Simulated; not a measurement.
# Na6CdPd, r2SCAN: a self-consistent calculation at fixed positions

Program: an electronic-structure code (development build), plane waves with its own PAW datasets. The cell is a known structure type with other elements put in, at an estimated volume. It was generated, and needn't be a real material.

## Input

Lengths are in Å, energies in eV and positions fractional. Keys for the starting density, mixing and convergence are left out.

```yaml
crystal:
  lattice:
    - [6.07318418, 0.0, 0.0]
    - [-3.03659209, 5.2595328, 0.0]
    - [-3.03659209, 1.75317726, 5.73446013]
  atoms:
    - { symbol: Na, position: [0.25, 0.083, 0.751] }
    - { symbol: Na, position: [0.917, 0.416, 0.751] }
    - { symbol: Na, position: [0.584, 0.75, 0.751] }
    - { symbol: Na, position: [0.75, 0.917, 0.249] }
    - { symbol: Na, position: [0.083, 0.584, 0.249] }
    - { symbol: Na, position: [0.416, 0.25, 0.249] }
    - { symbol: Cd, position: [0.5, 0.5, 0.5] }
    - { symbol: Pd, position: [0.0, 0.0, 0.0] }
kpoints:
  mp_grid: { grid: [4, 4, 3], shift: [0.5, 0.5, 0.0] }
magnetization:
  spin_polarized: false
scf:
  occupations: { method: fermi_dirac }
  lower_state_search: "off"
hamiltonian:
  pseudopotentials: { kind: paw }
  xc: r2scan
basis:
  ecutwfc: 500
```

## Result

- Free energy: -24181.6471 eV per cell, -3022.7059 eV per atom (its zero depends on the PAW datasets)
- Energy extrapolated to zero smearing: -24181.6031 eV per cell
- Valence electrons: 92
- k-points at the start of the run: 24
- Spin: not polarised

Electrons near each atom are the smooth valence density's integral over a sphere (radii in Å: Na 1.40, Cd 1.40, Pd 1.40). The spheres may overlap, only waves up to 11 Å⁻¹ are summed, and the values aren't ionic charges.

| Atom | Electrons |
|---|---|
| Na 1 | 8.52 |
| Na 2 | 8.53 |
| Na 3 | 8.53 |
| Na 4 | 8.52 |
| Na 5 | 8.53 |
| Na 6 | 8.53 |
| Cd 7 | 18.99 |
| Pd 8 | 17.42 |

Long-wave Fourier components of the smooth valence density, as its integral over the cell times exp(-iG·r), in electrons:

| h k l | d, Å | Re | Im |
|---|---|---|---|
| 0 0 1 | 5.734 | -1.42 | 0.00 |
| 0 1 0 | 5.030 | -1.62 | 0.00 |
| 1 0 0 | 5.030 | -1.62 | 0.00 |
| 1 -1 -1 | 5.030 | -1.60 | 0.00 |
| 0 1 1 | 4.487 | 31.5 | 0.00 |
| 1 0 -1 | 4.487 | 31.5 | 0.00 |
| 1 -1 0 | 4.487 | 31.5 | 0.00 |
| 0 1 -1 | 3.329 | 27.0 | 0.00 |
| 1 0 1 | 3.329 | 27.0 | 0.00 |
| 1 -1 -2 | 3.329 | 26.9 | 0.00 |
| 1 1 0 | 3.037 | 5.38 | 0.00 |
| 1 -2 -1 | 3.037 | 5.36 | 0.00 |
| 2 -1 -1 | 3.037 | 5.36 | 0.00 |
| 0 1 2 | 2.879 | -1.77 | 0.00 |

This state isn't known to be the ground state.
